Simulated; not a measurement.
# H7Ba4, PBE: a self-consistent calculation at fixed positions

Program: an electronic-structure code (development build), plane waves with its own PAW datasets. The cell is a crystal's, with a point defect. It was generated, and needn't be a real material.

## Input

Lengths are in Å, energies in eV and positions fractional. Keys for the starting density, mixing and convergence are left out.

```yaml
crystal:
  lattice:
    - [6.887779, 0.020549, 0.000785]
    - [0.01261, 4.221658, -0.017515]
    - [0.000908, -0.033021, 7.970316]
  atoms:
    - { symbol: H, position: [0.043147, 0.261329, 0.169128] }
    - { symbol: H, position: [0.546133, 0.251647, 0.321673] }
    - { symbol: H, position: [0.963411, 0.736764, 0.827612] }
    - { symbol: Ba, position: [0.255652, 0.240428, 0.892548] }
    - { symbol: Ba, position: [0.249726, 0.748567, 0.385046] }
    - { symbol: Ba, position: [0.762913, 0.272577, 0.609133] }
    - { symbol: Ba, position: [0.739992, 0.756834, 0.101188] }
    - { symbol: H, position: [0.64472, 0.245418, 0.91438] }
    - { symbol: H, position: [0.85825, 0.751262, 0.405657] }
    - { symbol: H, position: [0.144149, 0.236196, 0.593338] }
    - { symbol: H, position: [0.353268, 0.74108, 0.085908] }
kpoints:
  mp_grid: { grid: [3, 4, 3], shift: [0.0, 0.5, 0.0] }
magnetization:
  spin_polarized: false
scf:
  occupations: { method: methfessel_paxton, width: 0.2932 }
  lower_state_search: "off"
hamiltonian:
  pseudopotentials: { kind: paw }
  xc: pbe
total_charge: 2
basis:
  ecutwfc: 420
```

## Result

- Free energy: -23924.8346 eV per cell, -2174.9850 eV per atom (its zero depends on the PAW datasets)
- Energy extrapolated to zero smearing: -23924.8330 eV per cell
- Valence electrons: 45
- k-points at the start of the run: 18
- Spin: not polarised

Electrons near each atom are the smooth valence density's integral over a sphere (radii in Å: H 0.66, Ba 1.40). The spheres may overlap, only waves up to 11 Å⁻¹ are summed, and the values aren't ionic charges.

| Atom | Electrons |
|---|---|
| H 1 | 0.56 |
| H 2 | 0.57 |
| H 3 | 0.57 |
| Ba 4 | 7.28 |
| Ba 5 | 7.27 |
| Ba 6 | 7.27 |
| Ba 7 | 7.28 |
| H 8 | 0.62 |
| H 9 | 0.60 |
| H 10 | 0.62 |
| H 11 | 0.62 |

Long-wave Fourier components of the smooth valence density, as its integral over the cell times exp(-iG·r), in electrons:

| h k l | d, Å | Re | Im |
|---|---|---|---|
| 0 0 1 | 7.970 | 1.17 | -1.01 |
| 1 0 0 | 6.888 | 1.04 | 0.23 |
| 1 0 1 | 5.212 | -2.46 | 1.35 |
| 1 0 -1 | 5.211 | -1.23 | -1.55 |
| 0 1 0 | 4.221 | -0.35 | -1.04 |
| 0 0 2 | 3.985 | 4.48 | 0.99 |
| 0 1 -1 | 3.743 | -10.9 | 0.90 |
| 0 1 1 | 3.718 | 12.4 | 0.39 |
| 1 1 0 | 3.609 | -0.36 | -0.14 |
| 1 -1 0 | 3.590 | 0.09 | -1.22 |
| 1 0 2 | 3.450 | 13.1 | -0.57 |
| 1 0 -2 | 3.449 | -14.2 | 1.43 |
| 2 0 0 | 3.444 | -15.9 | -0.14 |
| 1 1 -1 | 3.296 | -10.5 | 0.75 |

This state isn't known to be the ground state.
